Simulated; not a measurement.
# SnMn3N, HSE06: a self-consistent calculation at fixed positions

Program: an electronic-structure code (development build), plane waves with its own PAW datasets. The cell matches entry 1009050 of the Crystallography Open Database, at 0.990 times its volume per atom.

## Input

Lengths are in Å, energies in eV and positions fractional. Keys for the starting density, mixing and convergence are left out.

```yaml
crystal:
  lattice:
    - [4.046475, 0.0, 0.0]
    - [0.0, 4.046475, 0.0]
    - [0.0, 0.0, 4.046475]
  atoms:
    - { symbol: Sn, position: [0.0, 0.0, 0.0], spin: 0.0 }
    - { symbol: Mn, position: [0.0, 0.5, 0.5], spin: 4.5 }
    - { symbol: Mn, position: [0.5, 0.0, 0.5], spin: -4.5 }
    - { symbol: Mn, position: [0.5, 0.5, 0.0], spin: 4.5 }
    - { symbol: "N", position: [0.5, 0.5, 0.5], spin: 0.0 }
kpoints:
  mp_grid: { grid: [5, 5, 5], shift: [0, 0, 0] }
magnetization:
  spin_polarized: true
scf:
  occupations: { method: gaussian, width: 0.0193 }
hamiltonian:
  pseudopotentials: { kind: paw }
  xc: hse06
basis:
  ecutwfc: 420
```

## Result

- Free energy: -18107.2169 eV per cell, -3621.4434 eV per atom (its zero depends on the PAW datasets)
- Energy extrapolated to zero smearing: -18107.2168 eV per cell
- Valence electrons: 64
- k-points at the start of the run: 18
- Spin: collinear
- Total spin moment of the cell: about 3.8 μB

Electrons near each atom are the smooth valence density's integral over a sphere (radii in Å: Sn 1.40, Mn 1.40, N 1.02). The spheres may overlap, only waves up to 11 Å⁻¹ are summed, and the values aren't ionic charges. The spin moments are the program's own, from other spheres that don't overlap.

| Atom | Electrons | Spin moment, μB |
|---|---|---|
| Sn 1 | 12.55 | -0.06 |
| Mn 2 | 14.63 | 3.46 |
| Mn 3 | 14.64 | -3.50 |
| Mn 4 | 14.63 | 3.46 |
| N 5 | 5.11 | -0.04 |

Long-wave Fourier components of the smooth valence density, as its integral over the cell times exp(-iG·r), in electrons:

| h k l | d, Å | Re | Im |
|---|---|---|---|
| 0 0 1 | 4.046 | -5.92 | 0.00 |
| 0 1 0 | 4.046 | -5.88 | 0.00 |
| 1 0 0 | 4.046 | -5.92 | 0.00 |
| 0 1 1 | 2.861 | 1.06 | 0.00 |
| 0 1 -1 | 2.861 | 1.06 | 0.00 |
| 1 0 1 | 2.861 | 1.04 | 0.00 |
| 1 0 -1 | 2.861 | 1.04 | 0.00 |
| 1 1 0 | 2.861 | 1.06 | 0.00 |
| 1 -1 0 | 2.861 | 1.06 | 0.00 |
| 1 1 1 | 2.336 | 29.7 | 0.00 |
| 1 1 -1 | 2.336 | 29.7 | 0.00 |
| 1 -1 1 | 2.336 | 29.7 | 0.00 |
| 1 -1 -1 | 2.336 | 29.7 | 0.00 |
| 0 0 2 | 2.023 | 30.2 | 0.00 |

This state isn't known to be the ground state.
